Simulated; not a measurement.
# Mg2C2O6, PBE: a self-consistent calculation at fixed positions

Program: an electronic-structure code (development build), plane waves with its own PAW datasets. The cell is strained, with displaced atoms. It was generated, and needn't be a real material.

## Input

Lengths are in Å, energies in eV and positions fractional. Keys for the starting density, mixing and convergence are left out.

```yaml
crystal:
  lattice:
    - [2.347315, 4.118777, -0.035751]
    - [-2.375635, 4.135127, 0.062231]
    - [-0.096408, -2.734786, 5.06615]
  atoms:
    - { symbol: Mg, position: [0.019646, 0.988812, 0.001423] }
    - { symbol: Mg, position: [0.512261, 0.493492, 0.495721] }
    - { symbol: C, position: [0.241963, 0.253744, 0.740468] }
    - { symbol: C, position: [0.752231, 0.763344, 0.237833] }
    - { symbol: O, position: [0.546108, 0.958883, 0.755722] }
    - { symbol: O, position: [0.259889, 0.510389, 0.742762] }
    - { symbol: O, position: [0.993372, 0.244883, 0.754763] }
    - { symbol: O, position: [0.455197, 0.059533, 0.247665] }
    - { symbol: O, position: [0.740831, 0.469124, 0.241472] }
    - { symbol: O, position: [0.013413, 0.761284, 0.236232] }
kpoints:
  mp_grid: { grid: [5, 5, 4], shift: [0.0, 0.0, 0.5] }
magnetization:
  spin_polarized: false
scf:
  occupations: { method: fermi_dirac }
  lower_state_search: "off"
hamiltonian:
  pseudopotentials: { kind: paw }
  xc: pbe
basis:
  ecutwfc: 420
```

## Result

- Free energy: -7758.4989 eV per cell, -775.8499 eV per atom (its zero depends on the PAW datasets)
- Energy extrapolated to zero smearing: -7758.4989 eV per cell
- Valence electrons: 64
- k-points at the start of the run: 50
- Spin: not polarised

Electrons near each atom are the smooth valence density's integral over a sphere (radii in Å: Mg 1.40, C 1.06, O 0.95). The spheres may overlap, only waves up to 11 Å⁻¹ are summed, and the values aren't ionic charges.

| Atom | Electrons |
|---|---|
| Mg 1 | 9.37 |
| Mg 2 | 9.30 |
| C 3 | 5.83 |
| C 4 | 5.27 |
| O 5 | 5.84 |
| O 6 | 6.01 |
| O 7 | 6.06 |
| O 8 | 5.85 |
| O 9 | 5.79 |
| O 10 | 6.05 |

Long-wave Fourier components of the smooth valence density, as its integral over the cell times exp(-iG·r), in electrons:

| h k l | d, Å | Re | Im |
|---|---|---|---|
| 0 0 1 | 5.072 | 1.02 | -0.24 |
| 0 1 0 | 4.007 | 0.29 | -1.05 |
| 1 1 -1 | 3.977 | -0.85 | 1.07 |
| 1 0 0 | 3.914 | -0.20 | -0.49 |
| 1 0 -1 | 3.650 | 4.28 | -0.96 |
| 1 1 0 | 3.637 | 3.51 | 0.14 |
| 0 1 -1 | 3.557 | 5.30 | 1.54 |
| 0 1 1 | 2.848 | 22.5 | 1.05 |
| 1 1 -2 | 2.788 | 22.2 | -1.56 |
| 1 0 1 | 2.739 | 22.8 | -0.51 |
| 0 0 2 | 2.536 | -13.8 | -1.28 |
| 1 0 -2 | 2.480 | 0.17 | 0.94 |
| 1 1 1 | 2.457 | 0.42 | -1.28 |
| 0 1 -2 | 2.401 | -0.95 | 0.78 |

This state isn't known to be the ground state.
